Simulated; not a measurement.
# Cs2Cd2Cl6, r2SCAN: a self-consistent calculation at fixed positions

Program: an electronic-structure code (development build), plane waves with its own PAW datasets. The cell is a known structure type with other elements put in, at an estimated volume. It was generated, and needn't be a real material.

## Input

Lengths are in Å, energies in eV and positions fractional. Keys for the starting density, mixing and convergence are left out.

```yaml
crystal:
  lattice:
    - [3.775097, 6.538658, 0.0]
    - [-3.775097, 6.538658, 0.0]
    - [0.0, 0.0, 6.586794]
  atoms:
    - { symbol: Cs, position: [0.3333, 0.3334, 0.6336] }
    - { symbol: Cs, position: [0.6666, 0.6667, 0.1336] }
    - { symbol: Cd, position: [0.0, 0.0, 0.3784] }
    - { symbol: Cd, position: [0.0, 0.0, 0.8784] }
    - { symbol: Cl, position: [0.33195, 0.83402, 0.6321] }
    - { symbol: Cl, position: [0.16598, 0.16597, 0.1321] }
    - { symbol: Cl, position: [0.83403, 0.33195, 0.6321] }
    - { symbol: Cl, position: [0.66805, 0.16598, 0.1321] }
    - { symbol: Cl, position: [0.83402, 0.83403, 0.6321] }
    - { symbol: Cl, position: [0.16597, 0.66805, 0.1321] }
kpoints:
  mp_grid: { grid: [3, 3, 3], shift: [0.0, 0.0, 0.0] }
magnetization:
  spin_polarized: false
scf:
  occupations: { method: gaussian, width: 0.0422 }
  lower_state_search: "off"
hamiltonian:
  pseudopotentials: { kind: paw }
  xc: r2scan
basis:
  ecutwfc: 500
```

## Result

- Free energy: -34427.0359 eV per cell, -3442.7036 eV per atom (its zero depends on the PAW datasets)
- Energy extrapolated to zero smearing: -34427.0359 eV per cell
- Valence electrons: 100
- k-points at the start of the run: 10
- Spin: not polarised

Electrons near each atom are the smooth valence density's integral over a sphere (radii in Å: Cs 1.40, Cd 1.40, Cl 1.28). The spheres may overlap, only waves up to 11 Å⁻¹ are summed, and the values aren't ionic charges.

| Atom | Electrons |
|---|---|
| Cs 1 | 6.66 |
| Cs 2 | 6.66 |
| Cd 3 | 18.48 |
| Cd 4 | 18.48 |
| Cl 5 | 6.19 |
| Cl 6 | 6.19 |
| Cl 7 | 6.19 |
| Cl 8 | 6.19 |
| Cl 9 | 6.19 |
| Cl 10 | 6.19 |

Long-wave Fourier components of the smooth valence density, as its integral over the cell times exp(-iG·r), in electrons:

| h k l | d, Å | Re | Im |
|---|---|---|---|
| 0 1 0 | 6.539 | 35.5 | 0.00 |
| 1 0 0 | 6.539 | 35.5 | 0.00 |
| 1 1 0 | 6.539 | 35.5 | 0.00 |
| 0 1 1 | 4.641 | 0.22 | 0.08 |
| 0 1 -1 | 4.641 | -0.21 | 0.08 |
| 1 0 1 | 4.641 | 0.21 | 0.08 |
| 1 0 -1 | 4.641 | -0.22 | 0.08 |
| 1 1 1 | 4.641 | -0.22 | -0.08 |
| 1 1 -1 | 4.641 | 0.22 | -0.08 |
| 1 -1 0 | 3.775 | 29.8 | 0.01 |
| 1 2 0 | 3.775 | 29.8 | 0.00 |
| 2 1 0 | 3.775 | 29.8 | 0.00 |
| 0 0 2 | 3.293 | -1.71 | -2.68 |
| 0 2 0 | 3.269 | 12.9 | 0.00 |

This state isn't known to be the ground state.
